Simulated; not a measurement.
# Ti2Cl4, PBE +U: a self-consistent calculation at fixed positions

Program: an electronic-structure code (development build), plane waves with its own PAW datasets. The cell is a known structure type with other elements put in, at an estimated volume. It was generated, and needn't be a real material.

## Input

Lengths are in Å, energies in eV and positions fractional. Keys for the starting density, mixing and convergence are left out.

```yaml
crystal:
  lattice:
    - [6.13929732, 0.0, 0.0]
    - [0.0, 6.13929732, 0.0]
    - [0.0, 0.0, 4.03567738]
  atoms:
    - { symbol: Ti, position: [0.0, 0.0, 0.0], spin: 2.0 }
    - { symbol: Ti, position: [0.5, 0.5, 0.5], spin: 2.0 }
    - { symbol: Cl, position: [0.304, 0.304, 0.0] }
    - { symbol: Cl, position: [0.696, 0.696, 0.0] }
    - { symbol: Cl, position: [0.804, 0.196, 0.5] }
    - { symbol: Cl, position: [0.196, 0.804, 0.5] }
kpoints:
  mp_grid: { grid: [3, 3, 5], shift: [0.5, 0.5, 0.5] }
magnetization:
  spin_polarized: true
scf:
  occupations: { method: gaussian, width: 0.0278 }
hamiltonian:
  pseudopotentials: { kind: paw }
  xc: pbe
  hubbard:
    projectors: all-electron-ortho-atomic
    sites: [{ species: Ti, l: d, u_eff: 3.09 }]
basis:
  ecutwfc: 420
```

## Result

- Free energy: -9323.1073 eV per cell, -1553.8512 eV per atom (its zero depends on the PAW datasets)
- Energy extrapolated to zero smearing: -9323.1073 eV per cell
- Valence electrons: 52
- k-points at the start of the run: 9
- Spin: collinear
- Total spin moment of the cell: about 4.0 μB

Electrons near each atom are the smooth valence density's integral over a sphere (radii in Å: Ti 1.40, Cl 1.28). The spheres may overlap, only waves up to 11 Å⁻¹ are summed, and the values aren't ionic charges. The spin moments are the program's own, from other spheres that don't overlap.

| Atom | Electrons | Spin moment, μB |
|---|---|---|
| Ti 1 | 10.53 | 1.63 |
| Ti 2 | 10.53 | 1.63 |
| Cl 3 | 6.26 | -0.01 |
| Cl 4 | 6.26 | -0.01 |
| Cl 5 | 6.26 | -0.01 |
| Cl 6 | 6.26 | -0.01 |

Long-wave Fourier components of the smooth valence density, as its integral over the cell times exp(-iG·r), in electrons:

| h k l | d, Å | Re | Im |
|---|---|---|---|
| 1 1 0 | 4.341 | 20.2 | 0.00 |
| 1 -1 0 | 4.341 | 20.2 | 0.00 |
| 0 1 1 | 3.372 | 10.2 | 0.00 |
| 0 1 -1 | 3.372 | 10.2 | 0.00 |
| 1 0 1 | 3.372 | 10.2 | 0.00 |
| 1 0 -1 | 3.372 | 10.2 | 0.00 |
| 0 2 0 | 3.070 | 3.62 | 0.00 |
| 2 0 0 | 3.070 | 3.62 | 0.00 |
| 1 1 1 | 2.956 | -12.2 | 0.00 |
| 1 1 -1 | 2.956 | -12.2 | 0.00 |
| 1 -1 1 | 2.956 | 12.2 | 0.00 |
| 1 -1 -1 | 2.956 | 12.2 | 0.00 |
| 1 2 0 | 2.746 | 7.28 | 0.00 |
| 1 -2 0 | 2.746 | -7.28 | 0.00 |

This state isn't known to be the ground state.
